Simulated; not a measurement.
# Cu2Ga2Br8, r2SCAN: a self-consistent calculation at fixed positions

Program: an electronic-structure code (development build), plane waves with its own PAW datasets. The cell is a slab in vacuum. It was generated, and needn't be a real material.

## Input

Lengths are in Å, energies in eV and positions fractional. Keys for the starting density, mixing and convergence are left out.

```yaml
crystal:
  lattice:
    - [5.658693, 0.0, 0.0]
    - [-0.366936, 10.414295, 0.0]
    - [0.0, 0.0, 20.76344467]
  atoms:
    - { symbol: Cu, position: [0.009768, 0.50326, 0.39866425] }
    - { symbol: Cu, position: [0.008524, 0.996506, 0.39839151] }
    - { symbol: Ga, position: [0.511515, 0.243249, 0.39291153] }
    - { symbol: Ga, position: [0.000749, 0.730017, 0.5358149] }
    - { symbol: Br, position: [0.272273, 0.379649, 0.46066036] }
    - { symbol: Br, position: [0.780227, 0.629445, 0.47221905] }
    - { symbol: Br, position: [0.745956, 0.357416, 0.60708847] }
    - { symbol: Br, position: [0.259111, 0.603949, 0.60127962] }
    - { symbol: Br, position: [0.742474, 0.119619, 0.4666484] }
    - { symbol: Br, position: [0.21032, 0.868254, 0.47436355] }
    - { symbol: Br, position: [0.284428, 0.117411, 0.60591044] }
    - { symbol: Br, position: [0.788867, 0.854903, 0.59545134] }
kpoints:
  mp_grid: { grid: [3, 2, 1], shift: [0.0, 0.0, 0.0] }
magnetization:
  spin_polarized: false
scf:
  occupations: { method: fermi_dirac }
hamiltonian:
  pseudopotentials: { kind: paw }
  xc: r2scan
basis:
  ecutwfc: 500
efield:
  axis: 3
  dipole_correction: true
```

## Result

- Free energy: -43185.3166 eV per cell, -3598.7764 eV per atom (its zero depends on the PAW datasets)
- Energy extrapolated to zero smearing: -43185.1513 eV per cell
- Valence electrons: 120
- k-points at the start of the run: 4
- Spin: not polarised

Electrons near each atom are the smooth valence density's integral over a sphere (radii in Å: Cu 1.40, Ga 1.40, Br 1.40). The spheres may overlap, only waves up to 11 Å⁻¹ are summed, and the values aren't ionic charges.

| Atom | Electrons |
|---|---|
| Cu 1 | 18.19 |
| Cu 2 | 18.15 |
| Ga 3 | 11.81 |
| Ga 4 | 12.78 |
| Br 5 | 6.10 |
| Br 6 | 6.36 |
| Br 7 | 5.77 |
| Br 8 | 6.00 |
| Br 9 | 6.08 |
| Br 10 | 6.23 |
| Br 11 | 5.78 |
| Br 12 | 6.17 |

Long-wave Fourier components of the smooth valence density, as its integral over the cell times exp(-iG·r), in electrons:

| h k l | d, Å | Re | Im |
|---|---|---|---|
| 0 0 1 | 20.763 | -102 | -16.3 |
| 0 1 0 | 10.414 | -1.48 | 0.76 |
| 0 0 2 | 10.382 | 56.0 | 26.9 |
| 0 1 1 | 9.309 | -8.45 | -4.36 |
| 0 1 -1 | 9.309 | 11.1 | -2.67 |
| 0 1 2 | 7.353 | 15.2 | 11.2 |
| 0 1 -2 | 7.353 | -17.2 | 8.76 |
| 0 0 3 | 6.921 | -3.41 | -28.0 |
| 0 1 3 | 5.764 | -17.0 | -17.2 |
| 0 1 -3 | 5.764 | 18.2 | -15.1 |
| 1 0 0 | 5.655 | 35.5 | -1.17 |
| 1 0 1 | 5.456 | -31.6 | -10.4 |
| 1 0 -1 | 5.456 | -30.3 | 12.0 |
| 0 2 0 | 5.207 | 11.4 | -3.69 |

This state isn't known to be the ground state.
